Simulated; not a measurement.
# Sm2Au4Se4, a composed functional: a self-consistent calculation at fixed positions

Program: an electronic-structure code (development build), plane waves with its own PAW datasets. The cell is a known structure type with other elements put in, then strained and with its atoms displaced. It was generated, and needn't be a real material.

## Input

Lengths are in Å, energies in eV and positions fractional. Keys for the starting density, mixing and convergence are left out.

```yaml
crystal:
  lattice:
    - [-0.001677, 6.414889, 0.008462]
    - [6.399985, -0.001677, -0.00615]
    - [3.205308, 3.198139, -6.41095]
  atoms:
    - { symbol: Sm, position: [0.353146, 0.602873, 0.794037] }
    - { symbol: Sm, position: [0.625643, 0.382175, 0.206933] }
    - { symbol: Au, position: [0.954285, 0.48806, 0.504624] }
    - { symbol: Au, position: [0.488987, 0.982952, 0.045664] }
    - { symbol: Au, position: [0.991089, 0.030926, 0.502903] }
    - { symbol: Au, position: [0.04718, 0.027243, 0.962284] }
    - { symbol: Se, position: [0.106531, 0.366181, 0.236965] }
    - { symbol: Se, position: [0.378694, 0.119985, 0.723678] }
    - { symbol: Se, position: [0.904474, 0.605353, 0.75493] }
    - { symbol: Se, position: [0.622925, 0.836741, 0.274709] }
kpoints:
  mp_grid: { grid: [3, 3, 3], shift: [0.5, 0.0, 0.5] }
magnetization:
  spin_polarized: false
scf:
  occupations: { method: fermi_dirac }
  lower_state_search: "off"
hamiltonian:
  pseudopotentials: { kind: paw }
  xc: { exchange: { rpw86: 0.29, slater: 0.71 }, correlation: lda }
basis:
  ecutwfc: 420
```

## Result

- Free energy: -89988.4390 eV per cell, -8998.8439 eV per atom (its zero depends on the PAW datasets)
- Energy extrapolated to zero smearing: -89987.5250 eV per cell
- Valence electrons: 172
- k-points at the start of the run: 14
- Spin: not polarised

Electrons near each atom are the smooth valence density's integral over a sphere (radii in Å: Sm 1.40, Au 1.40, Se 1.40). The spheres may overlap, only waves up to 11 Å⁻¹ are summed, and the values aren't ionic charges.

| Atom | Electrons |
|---|---|
| Sm 1 | 13.65 |
| Sm 2 | 13.65 |
| Au 3 | 17.99 |
| Au 4 | 18.00 |
| Au 5 | 18.09 |
| Au 6 | 18.17 |
| Se 7 | 15.64 |
| Se 8 | 15.65 |
| Se 9 | 15.32 |
| Se 10 | 15.37 |

Long-wave Fourier components of the smooth valence density, as its integral over the cell times exp(-iG·r), in electrons:

| h k l | d, Å | Re | Im |
|---|---|---|---|
| 0 0 1 | 6.412 | 3.16 | -0.02 |
| 1 0 0 | 5.743 | 17.0 | -2.19 |
| 1 0 1 | 5.731 | -10.6 | -1.18 |
| 0 1 1 | 5.731 | 10.1 | 1.71 |
| 0 1 0 | 5.722 | 9.48 | -5.81 |
| 1 -1 0 | 4.532 | -2.37 | -0.48 |
| 1 1 1 | 4.529 | -1.98 | 5.59 |
| 1 -1 -1 | 3.707 | -28.5 | -0.91 |
| 1 1 0 | 3.700 | -28.6 | -17.5 |
| 1 1 2 | 3.699 | 29.9 | 2.78 |
| 1 -1 1 | 3.695 | 28.1 | -0.69 |
| 1 0 -1 | 3.562 | -43.5 | -18.6 |
| 0 1 2 | 3.558 | 25.9 | -5.80 |
| 1 0 2 | 3.553 | 37.0 | 13.0 |

This state isn't known to be the ground state.
